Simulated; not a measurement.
# Sr4Cu2O4Cl4, PBE +U: a self-consistent calculation at fixed positions

Program: an electronic-structure code (development build), plane waves with its own PAW datasets. The cell matches entry 2002194 of the Crystallography Open Database, at 1.026 times its volume per atom.

## Input

Lengths are in Å, energies in eV and positions fractional. Keys for the starting density, mixing and convergence are left out.

```yaml
crystal:
  lattice:
    - [-4.00878653, 4.00878653, 15.75074919]
    - [2.00439327, -2.00439327, 7.8753746]
    - [2.00439327, 2.00439327, -7.8753746]
  atoms:
    - { symbol: Sr, position: [0.1961, 0.3922, 0.0] }
    - { symbol: Sr, position: [0.6961, 0.3922, 0.0] }
    - { symbol: Sr, position: [0.3039, 0.6078, 0.0] }
    - { symbol: Sr, position: [0.8039, 0.6078, 0.0] }
    - { symbol: Cu, position: [0.0, 0.0, 0.0], spin: 1.0 }
    - { symbol: Cu, position: [0.5, 0.0, 0.0], spin: -1.0 }
    - { symbol: O, position: [0.25, 0.0, 0.5] }
    - { symbol: O, position: [0.75, 0.0, 0.5] }
    - { symbol: O, position: [0.0, 0.5, 0.5] }
    - { symbol: O, position: [0.5, 0.5, 0.5] }
    - { symbol: Cl, position: [0.0916, 0.1832, 0.0] }
    - { symbol: Cl, position: [0.5916, 0.1832, 0.0] }
    - { symbol: Cl, position: [0.4084, 0.8168, 0.0] }
    - { symbol: Cl, position: [0.9084, 0.8168, 0.0] }
kpoints:
  mp_grid: { grid: [3, 5, 6], shift: [0.0, 0.5, 0.5] }
magnetization:
  spin_polarized: true
scf:
  occupations: { method: methfessel_paxton, width: 0.1573 }
hamiltonian:
  pseudopotentials: { kind: paw }
  xc: pbe
  hubbard:
    projectors: all-electron-ortho-atomic
    sites: [{ species: Cu, l: d, u: 5.24, j: 0.43 }]
basis:
  ecutwfc: 420
```

## Result

- Free energy: -34032.1809 eV per cell, -2430.8701 eV per atom (its zero depends on the PAW datasets)
- Energy extrapolated to zero smearing: -34032.1810 eV per cell
- Valence electrons: 130
- k-points at the start of the run: 45
- Spin: collinear
- Total spin moment of the cell: about 0.0 μB

Electrons near each atom are the smooth valence density's integral over a sphere (radii in Å: Sr 1.40, Cu 1.40, O 0.95, Cl 1.28). The spheres may overlap, only waves up to 11 Å⁻¹ are summed, and the values aren't ionic charges. The spin moments are the program's own, from other spheres that don't overlap.

| Atom | Electrons | Spin moment, μB |
|---|---|---|
| Sr 1 | 8.04 | 0.00 |
| Sr 2 | 8.04 | 0.00 |
| Sr 3 | 8.04 | 0.00 |
| Sr 4 | 8.04 | 0.00 |
| Cu 5 | 18.84 | -0.33 |
| Cu 6 | 18.84 | 0.33 |
| O 7 | 5.64 | 0.00 |
| O 8 | 5.64 | 0.00 |
| O 9 | 5.64 | -0.06 |
| O 10 | 5.64 | 0.06 |
| Cl 11 | 6.25 | 0.00 |
| Cl 12 | 6.25 | 0.00 |
| Cl 13 | 6.25 | 0.00 |
| Cl 14 | 6.25 | 0.00 |

Long-wave Fourier components of the smooth valence density, as its integral over the cell times exp(-iG·r), in electrons:

| h k l | d, Å | Re | Im |
|---|---|---|---|
| 2 1 -1 | 7.875 | 50.0 | 0.00 |
| 4 2 -2 | 3.938 | 28.7 | 0.00 |
| 2 0 -1 | 3.885 | 20.8 | 0.00 |
| 0 1 0 | 3.885 | 20.8 | 0.00 |
| 0 1 -1 | 3.885 | 20.8 | 0.00 |
| 2 0 0 | 3.885 | 20.8 | 0.00 |
| 4 1 -2 | 3.186 | 23.8 | 0.00 |
| 2 2 -1 | 3.186 | 23.8 | 0.00 |
| 2 2 -2 | 3.186 | 23.8 | 0.00 |
| 4 1 -1 | 3.186 | 23.8 | 0.00 |
| 0 0 1 | 2.835 | 41.2 | 0.00 |
| 2 -1 0 | 2.835 | 41.2 | 0.00 |
| 2 1 -2 | 2.667 | 6.45 | 0.00 |
| 0 2 -1 | 2.667 | 6.45 | 0.00 |

This state isn't known to be the ground state.
